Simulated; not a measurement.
# Zn8Tb4, PBE: a self-consistent calculation at fixed positions

Program: an electronic-structure code (development build), plane waves with its own PAW datasets. The cell matches entry 1527285 of the Crystallography Open Database, at 0.966 times its volume per atom.

## Input

Lengths are in Å, energies in eV and positions fractional. Keys for the starting density, mixing and convergence are left out.

```yaml
crystal:
  lattice:
    - [0.0, 0.0, 7.48851842]
    - [4.429257, 0.0, 0.0]
    - [0.0, 7.03976085, 0.0]
  atoms:
    - { symbol: Zn, position: [0.154, 0.0, 0.043] }
    - { symbol: Zn, position: [0.654, 0.5, 0.543] }
    - { symbol: Zn, position: [0.154, 0.0, 0.457] }
    - { symbol: Zn, position: [0.654, 0.5, 0.957] }
    - { symbol: Zn, position: [0.346, 0.5, 0.457] }
    - { symbol: Zn, position: [0.846, 0.0, 0.957] }
    - { symbol: Zn, position: [0.346, 0.5, 0.043] }
    - { symbol: Zn, position: [0.846, 0.0, 0.543] }
    - { symbol: Tb, position: [0.041, 0.5, 0.75], spin: 6.0 }
    - { symbol: Tb, position: [0.541, 0.0, 0.25], spin: 6.0 }
    - { symbol: Tb, position: [0.459, 0.0, 0.75], spin: 6.0 }
    - { symbol: Tb, position: [0.959, 0.5, 0.25], spin: 6.0 }
kpoints:
  mp_grid: { grid: [3, 4, 3], shift: [0.0, 0.5, 0.5] }
magnetization:
  spin_polarized: true
scf:
  occupations: { method: fermi_dirac }
hamiltonian:
  pseudopotentials: { kind: paw }
  xc: pbe
basis:
  ecutwfc: 420
```

## Result

- Free energy: -66331.5621 eV per cell, -5527.6302 eV per atom (its zero depends on the PAW datasets)
- Energy extrapolated to zero smearing: -66331.0989 eV per cell
- Valence electrons: 172
- k-points at the start of the run: 18 (the crystal's symmetry wasn't imposed)
- Spin: collinear
- Total spin moment of the cell: about 24.1 μB

Electrons near each atom are the smooth valence density's integral over a sphere (radii in Å: Zn 1.40, Tb 1.40). The spheres may overlap, only waves up to 11 Å⁻¹ are summed, and the values aren't ionic charges. The spin moments are the program's own, from other spheres that don't overlap.

| Atom | Electrons | Spin moment, μB |
|---|---|---|
| Zn 1 | 11.42 | 0.00 |
| Zn 2 | 11.42 | 0.00 |
| Zn 3 | 11.42 | 0.00 |
| Zn 4 | 11.42 | 0.00 |
| Zn 5 | 11.42 | 0.00 |
| Zn 6 | 11.42 | 0.00 |
| Zn 7 | 11.42 | 0.00 |
| Zn 8 | 11.42 | 0.00 |
| Tb 9 | 16.82 | 5.88 |
| Tb 10 | 16.83 | 5.88 |
| Tb 11 | 16.83 | 5.88 |
| Tb 12 | 16.83 | 5.88 |

Long-wave Fourier components of the smooth valence density, as its integral over the cell times exp(-iG·r), in electrons:

| h k l | d, Å | Re | Im |
|---|---|---|---|
| 1 0 1 | 5.129 | -2.65 | 0.00 |
| 1 0 -1 | 5.129 | 2.65 | 0.00 |
| 1 1 0 | 3.812 | -9.13 | 0.00 |
| 1 -1 0 | 3.812 | -9.13 | 0.00 |
| 2 0 0 | 3.744 | 19.8 | 0.00 |
| 0 0 2 | 3.520 | 11.6 | 0.00 |
| 2 1 1 | 2.649 | -36.0 | 0.00 |
| 2 1 -1 | 2.649 | 36.0 | 0.00 |
| 2 -1 1 | 2.649 | -36.0 | 0.00 |
| 2 -1 -1 | 2.649 | 36.0 | 0.00 |
| 1 1 2 | 2.586 | 69.2 | 0.00 |
| 1 1 -2 | 2.586 | 69.2 | 0.00 |
| 1 -1 2 | 2.586 | 69.2 | 0.00 |
| 1 -1 -2 | 2.586 | 69.2 | 0.00 |

This state isn't known to be the ground state. An open f shell has many self-consistent states, and a run often ends in a higher one.
